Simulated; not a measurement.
# O8Ag2In2, r2SCAN: a self-consistent calculation at fixed positions

Program: an electronic-structure code (development build), plane waves with its own PAW datasets. The cell is a known structure type with other elements put in, then strained and with its atoms displaced. It was generated, and needn't be a real material.

## Input

Lengths are in Å, energies in eV and positions fractional. Keys for the starting density, mixing and convergence are left out.

```yaml
crystal:
  lattice:
    - [4.745124, -0.112619, 0.07233]
    - [-0.134649, 5.866809, 0.169949]
    - [-0.048799, 0.154707, 5.364233]
  atoms:
    - { symbol: O, position: [0.240424, 0.107599, 0.602476] }
    - { symbol: O, position: [0.767192, 0.121614, 0.905457] }
    - { symbol: O, position: [0.761283, 0.88167, 0.408254] }
    - { symbol: O, position: [0.231837, 0.87866, 0.108547] }
    - { symbol: O, position: [0.283914, 0.401692, 0.057069] }
    - { symbol: O, position: [0.719946, 0.392921, 0.439075] }
    - { symbol: O, position: [0.712507, 0.601659, 0.942171] }
    - { symbol: O, position: [0.281455, 0.594386, 0.573944] }
    - { symbol: Ag, position: [0.50768, 0.681498, 0.254682] }
    - { symbol: Ag, position: [0.494333, 0.329593, 0.748512] }
    - { symbol: In, position: [0.99723, 0.18325, 0.241514] }
    - { symbol: In, position: [0.006238, 0.818331, 0.760082] }
kpoints:
  mp_grid: { grid: [4, 3, 4], shift: [0.0, 0.0, 0.5] }
magnetization:
  spin_polarized: false
scf:
  occupations: { method: fermi_dirac }
  lower_state_search: "off"
hamiltonian:
  pseudopotentials: { kind: paw }
  xc: r2scan
basis:
  ecutwfc: 500
```

## Result

- Free energy: -30963.1333 eV per cell, -2580.2611 eV per atom (its zero depends on the PAW datasets)
- Energy extrapolated to zero smearing: -30963.0300 eV per cell
- Valence electrons: 112
- k-points at the start of the run: 24
- Spin: not polarised

Electrons near each atom are the smooth valence density's integral over a sphere (radii in Å: O 0.95, Ag 1.40, In 1.40). The spheres may overlap, only waves up to 11 Å⁻¹ are summed, and the values aren't ionic charges.

| Atom | Electrons |
|---|---|
| O 1 | 5.62 |
| O 2 | 5.59 |
| O 3 | 5.64 |
| O 4 | 5.60 |
| O 5 | 5.61 |
| O 6 | 5.57 |
| O 7 | 5.60 |
| O 8 | 5.57 |
| Ag 9 | 18.61 |
| Ag 10 | 18.62 |
| In 11 | 11.53 |
| In 12 | 11.54 |

Long-wave Fourier components of the smooth valence density, as its integral over the cell times exp(-iG·r), in electrons:

| h k l | d, Å | Re | Im |
|---|---|---|---|
| 0 1 0 | 5.855 | -7.42 | 0.47 |
| 0 0 1 | 5.357 | 0.68 | 0.35 |
| 1 0 0 | 4.742 | -13.9 | -0.03 |
| 0 1 1 | 4.072 | 12.9 | -1.40 |
| 0 1 -1 | 3.842 | -12.7 | 0.88 |
| 1 -1 0 | 3.772 | 24.6 | 0.42 |
| 1 1 0 | 3.604 | 23.7 | -0.50 |
| 1 0 1 | 3.565 | 3.54 | -0.36 |
| 1 0 -1 | 3.537 | -0.46 | 0.05 |
| 1 -1 -1 | 3.130 | -34.1 | -0.73 |
| 1 1 1 | 3.050 | -34.2 | 1.36 |
| 1 -1 1 | 3.040 | 34.1 | 0.88 |
| 1 1 -1 | 2.933 | 35.0 | -0.63 |
| 0 2 0 | 2.927 | -17.2 | 1.33 |

This state isn't known to be the ground state.
